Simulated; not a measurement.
# Tl3Y3Mg3, a composed functional: a self-consistent calculation at fixed positions

Program: an electronic-structure code (development build), plane waves with its own PAW datasets. The cell is strained, with displaced atoms. It was generated, and needn't be a real material.

## Input

Lengths are in Å, energies in eV and positions fractional. Keys for the starting density, mixing and convergence are left out.

```yaml
crystal:
  lattice:
    - [3.78597, 6.475081, -0.024166]
    - [-3.737561, 6.447131, -0.011798]
    - [-0.007578, -0.012723, 4.779861]
  atoms:
    - { symbol: Tl, position: [0.340268, 0.342929, 0.457357] }
    - { symbol: Tl, position: [0.677749, 0.670446, 0.509136] }
    - { symbol: "Y", position: [0.575966, 0.411687, 0.995412] }
    - { symbol: "Y", position: [0.401711, 0.007657, 0.007326] }
    - { symbol: "Y", position: [0.998502, 0.580045, 0.007796] }
    - { symbol: Tl, position: [0.990811, 0.993212, 0.991186] }
    - { symbol: Mg, position: [0.245555, 0.763504, 0.517481] }
    - { symbol: Mg, position: [0.768222, 0.984997, 0.506153] }
    - { symbol: Mg, position: [0.028641, 0.22507, 0.507872] }
kpoints:
  mp_grid: { grid: [3, 3, 4], shift: [0.0, 0.5, 0.0] }
magnetization:
  spin_polarized: false
scf:
  occupations: { method: fermi_dirac }
  lower_state_search: "off"
hamiltonian:
  pseudopotentials: { kind: paw }
  xc: { exchange: r2scan, correlation: pbe }
basis:
  ecutwfc: 500
```

## Result

- Free energy: -51730.5900 eV per cell, -5747.8433 eV per atom (its zero depends on the PAW datasets)
- Energy extrapolated to zero smearing: -51730.5561 eV per cell
- Valence electrons: 102
- k-points at the start of the run: 19
- Spin: not polarised

Electrons near each atom are the smooth valence density's integral over a sphere (radii in Å: Tl 1.40, Y 1.40, Mg 1.40). The spheres may overlap, only waves up to 11 Å⁻¹ are summed, and the values aren't ionic charges.

| Atom | Electrons |
|---|---|
| Tl 1 | 11.52 |
| Tl 2 | 11.49 |
| Y 3 | 8.73 |
| Y 4 | 8.72 |
| Y 5 | 8.75 |
| Tl 6 | 11.52 |
| Mg 7 | 8.94 |
| Mg 8 | 8.95 |
| Mg 9 | 8.91 |

Long-wave Fourier components of the smooth valence density, as the integral over the cell of the density times exp(-iG·r), in electrons:

| h k l | d, Å | Re | Im |
|---|---|---|---|
| 1 0 0 | 6.523 | 4.04 | -1.41 |
| 0 1 0 | 6.481 | 4.22 | 1.07 |
| 1 1 0 | 6.461 | 2.49 | 1.79 |
| 0 0 1 | 4.780 | -11.7 | -0.37 |
| 1 0 -1 | 3.866 | 5.75 | -1.25 |
| 1 1 -1 | 3.853 | 2.05 | -1.91 |
| 0 1 1 | 3.847 | 0.39 | 0.13 |
| 0 1 -1 | 3.847 | 5.72 | -3.41 |
| 1 0 1 | 3.845 | 1.58 | 2.16 |
| 1 1 1 | 3.833 | 7.21 | 3.56 |
| 1 -1 0 | 3.762 | 14.9 | 1.16 |
| 2 1 0 | 3.750 | 6.70 | -4.11 |
| 1 2 0 | 3.726 | 11.0 | 0.74 |
| 2 0 0 | 3.261 | 2.69 | 1.27 |

This state isn't known to be the ground state.
